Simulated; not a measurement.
# IrBaO3, a composed functional: a self-consistent calculation at fixed positions

Program: an electronic-structure code (development build), plane waves with its own PAW datasets. The cell is strained, with displaced atoms. It was generated, and needn't be a real material.

## Input

Lengths are in Å, energies in eV and positions fractional. Keys for the starting density, mixing and convergence are left out.

```yaml
crystal:
  lattice:
    - [4.104273, 0.022922, -0.017312]
    - [0.022922, 4.159381, -0.006955]
    - [-0.017312, -0.006955, 4.075202]
  atoms:
    - { symbol: Ir, position: [0.002769, 0.046923, 0.013716] }
    - { symbol: Ba, position: [0.510522, 0.505781, 0.518163] }
    - { symbol: O, position: [0.496657, 0.000619, 0.003298] }
    - { symbol: O, position: [0.992041, 0.535746, 0.018589] }
    - { symbol: O, position: [0.99217, 0.995225, 0.497062] }
kpoints:
  mp_grid: { grid: [3, 3, 3], shift: [0, 0, 0] }
magnetization:
  spin_polarized: false
scf:
  occupations: { method: fermi_dirac, width: 0.0122 }
hamiltonian:
  pseudopotentials: { kind: paw }
  xc:
    exchange: pbe
    correlation: pbe
    exx: { coeff: 0.202, omega: 0.285 }
basis:
  ecutwfc: 420
```

## Result

The hybrid ran on the mesh above. Its free energy and density were then corrected to a 5×4×5 mesh, by adding the change that a PBE run showed between the two meshes.

- Free energy: -19591.2438 eV per cell, -3918.2488 eV per atom (its zero depends on the PAW datasets)
- Valence electrons: 45
- k-points at the start of the run: 14
- Spin: not polarised

Electrons near each atom are the smooth valence density's integral over a sphere (radii in Å: Ir 1.40, Ba 1.40, O 0.95). The spheres may overlap, only waves up to 11 Å⁻¹ are summed, and the values aren't ionic charges.

| Atom | Electrons |
|---|---|
| Ir 1 | 16.05 |
| Ba 2 | 7.37 |
| O 3 | 5.68 |
| O 4 | 5.69 |
| O 5 | 5.69 |

Long-wave Fourier components of the smooth valence density, as the integral over the cell of the density times exp(-iG·r), in electrons:

| h k l | d, Å | Re | Im |
|---|---|---|---|
| 0 1 0 | 4.159 | 11.7 | -2.08 |
| 1 0 0 | 4.104 | 12.1 | 0.56 |
| 0 0 1 | 4.075 | 12.1 | -1.25 |
| 1 1 0 | 2.938 | 7.90 | -2.25 |
| 0 1 -1 | 2.916 | 8.08 | -1.24 |
| 0 1 1 | 2.906 | 7.73 | -2.85 |
| 1 -1 0 | 2.905 | 8.02 | 1.29 |
| 1 0 -1 | 2.904 | 8.16 | 1.22 |
| 1 0 1 | 2.880 | 7.98 | -2.14 |
| 1 1 -1 | 2.393 | -5.82 | -1.95 |
| 1 1 1 | 2.374 | -5.97 | -1.85 |
| 1 -1 -1 | 2.370 | -5.77 | 0.96 |
| 1 -1 1 | 2.361 | -5.61 | 0.99 |
| 0 2 0 | 2.080 | 15.3 | -4.68 |

This state isn't known to be the ground state.
